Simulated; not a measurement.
# BrCl, r2SCAN: a self-consistent calculation at fixed positions

Program: an electronic-structure code (development build), plane waves with its own PAW datasets. The system is an isolated atom, molecule or cluster in a periodic box.

## Input

Lengths are in Å, energies in eV and positions fractional. Keys for the starting density, mixing and convergence are left out.

```yaml
crystal:
  lattice:
    - [10.082919, 0.0, 0.0]
    - [0.0, 8.264564, 0.0]
    - [0.0, 0.0, 8.20317]
  atoms:
    - { symbol: Br, position: [0.410612392, 0.521976459, 0.489756246], spin: 0.5 }
    - { symbol: Cl, position: [0.589387608, 0.478023541, 0.510243754], spin: 0.5 }
kpoints:
  mp_grid: { grid: [1, 1, 1], shift: [0.0, 0.0, 0.0] }
magnetization:
  spin_polarized: true
scf:
  occupations: { method: fermi_dirac, width: 0.0993 }
hamiltonian:
  pseudopotentials: { kind: paw }
  xc: r2scan
basis:
  ecutwfc: 500
total_charge: 1
```

## Result

- Free energy: -3867.6369 eV per cell, -1933.8184 eV per atom (its zero depends on the PAW datasets)
- Energy extrapolated to zero smearing: -3867.5681 eV per cell
- Valence electrons: 13
- k-points at the start of the run: 1
- Spin: collinear
- Total spin moment of the cell: about 1.0 μB

Electrons near each atom are the smooth valence density's integral over a sphere (radii in Å: Br 1.40, Cl 1.28). The spheres may overlap, only waves up to 11 Å⁻¹ are summed, and the values aren't ionic charges. The spin moments are the program's own, from other spheres that don't overlap.

| Atom | Electrons | Spin moment, μB |
|---|---|---|
| Br 1 | 6.34 | 0.21 |
| Cl 2 | 6.38 | 0.23 |

Long-wave Fourier components of the smooth valence density, as its integral over the cell times exp(-iG·r), in electrons:

| h k l | d, Å | Re | Im |
|---|---|---|---|
| 1 0 0 | 10.083 | -10.4 | 0.15 |
| 0 1 0 | 8.265 | -11.6 | -0.04 |
| 0 0 1 | 8.203 | -11.7 | 0.02 |
| 1 1 0 | 6.392 | 10.1 | -0.16 |
| 1 -1 0 | 6.392 | 8.53 | -0.24 |
| 1 0 1 | 6.363 | 9.00 | -0.22 |
| 1 0 -1 | 6.363 | 9.70 | -0.18 |
| 0 1 1 | 5.822 | 10.6 | 0.03 |
| 0 1 -1 | 5.822 | 10.4 | 0.08 |
| 1 1 1 | 5.042 | -8.82 | 0.21 |
| 1 1 -1 | 5.042 | -9.30 | 0.16 |
| 1 -1 1 | 5.042 | -7.30 | 0.31 |
| 1 -1 -1 | 5.042 | -8.08 | 0.27 |
| 2 0 0 | 5.042 | 4.51 | -0.39 |

This state isn't known to be the ground state.
